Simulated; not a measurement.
# C4B4Tb2, PBE: a self-consistent calculation at fixed positions

Program: an electronic-structure code (development build), plane waves with its own PAW datasets. The cell is a slab in vacuum. It was generated, and needn't be a real material.

## Input

Lengths are in Å, energies in eV and positions fractional. Keys for the starting density, mixing and convergence are left out.

```yaml
crystal:
  lattice:
    - [6.220302, 0.0, 0.0]
    - [0.038533, -5.185288, 0.0]
    - [0.0, 0.0, 14.333565]
  atoms:
    - { symbol: C, position: [0.36587, 0.166222, 0.185807] }
    - { symbol: C, position: [0.025625, 0.359963, 0.077856] }
    - { symbol: C, position: [0.149632, 0.841873, 0.119421] }
    - { symbol: C, position: [0.806946, 0.658351, 0.020172] }
    - { symbol: B, position: [0.830528, 0.362131, 0.01994] }
    - { symbol: B, position: [0.166367, 0.1354, 0.124098] }
    - { symbol: B, position: [0.005705, 0.624484, 0.080546] }
    - { symbol: B, position: [0.35233, 0.862086, 0.18026] }
    - { symbol: Tb, position: [0.768941, 0.006325, 0.147939], spin: 6.0 }
    - { symbol: Tb, position: [0.422847, 0.500557, 0.051832], spin: -6.0 }
kpoints:
  mp_grid: { grid: [3, 4, 1], shift: [0.5, 0.5, 0.0] }
magnetization:
  spin_polarized: true
scf:
  occupations: { method: fermi_dirac }
hamiltonian:
  pseudopotentials: { kind: paw }
  xc: pbe
basis:
  ecutwfc: 420
```

## Result

- Free energy: -21508.7715 eV per cell, -2150.8772 eV per atom (its zero depends on the PAW datasets)
- Energy extrapolated to zero smearing: -21508.5881 eV per cell
- Valence electrons: 66
- k-points at the start of the run: 6
- Spin: collinear
- Total spin moment of the cell: about 0.0 μB

Electrons near each atom are the smooth valence density's integral over a sphere (radii in Å: C 1.06, B 1.15, Tb 1.40). The spheres may overlap, only waves up to 11 Å⁻¹ are summed, and the values aren't ionic charges. The spin moments are the program's own, from other spheres that don't overlap.

| Atom | Electrons | Spin moment, μB |
|---|---|---|
| C 1 | 3.94 | -0.02 |
| C 2 | 4.56 | 0.01 |
| C 3 | 4.36 | 0.00 |
| C 4 | 4.01 | 0.03 |
| B 5 | 3.51 | 0.01 |
| B 6 | 3.89 | 0.00 |
| B 7 | 4.31 | 0.00 |
| B 8 | 3.28 | -0.01 |
| Tb 9 | 16.77 | 5.74 |
| Tb 10 | 16.76 | -5.75 |

Long-wave Fourier components of the smooth valence density, as its integral over the cell times exp(-iG·r), in electrons:

| h k l | d, Å | Re | Im |
|---|---|---|---|
| 0 0 1 | 14.334 | 49.0 | -35.8 |
| 0 0 2 | 7.167 | 14.3 | -44.5 |
| 1 0 0 | 6.220 | -4.68 | 3.86 |
| 1 0 1 | 5.706 | -0.95 | 3.51 |
| 1 0 -1 | 5.706 | -6.67 | 0.76 |
| 0 1 0 | 5.185 | -0.59 | -0.53 |
| 0 1 1 | 4.876 | -9.27 | -9.55 |
| 0 1 -1 | 4.876 | -6.68 | 10.4 |
| 0 0 3 | 4.778 | -9.02 | -27.9 |
| 1 0 2 | 4.698 | -0.16 | -1.34 |
| 1 0 -2 | 4.698 | -6.24 | -3.16 |
| 0 1 2 | 4.201 | -22.3 | -4.55 |
| 0 1 -2 | 4.201 | -20.8 | 8.28 |
| 1 1 0 | 3.998 | 8.30 | 14.2 |

This state isn't known to be the ground state. An open f shell has many self-consistent states, and a run often ends in a higher one.
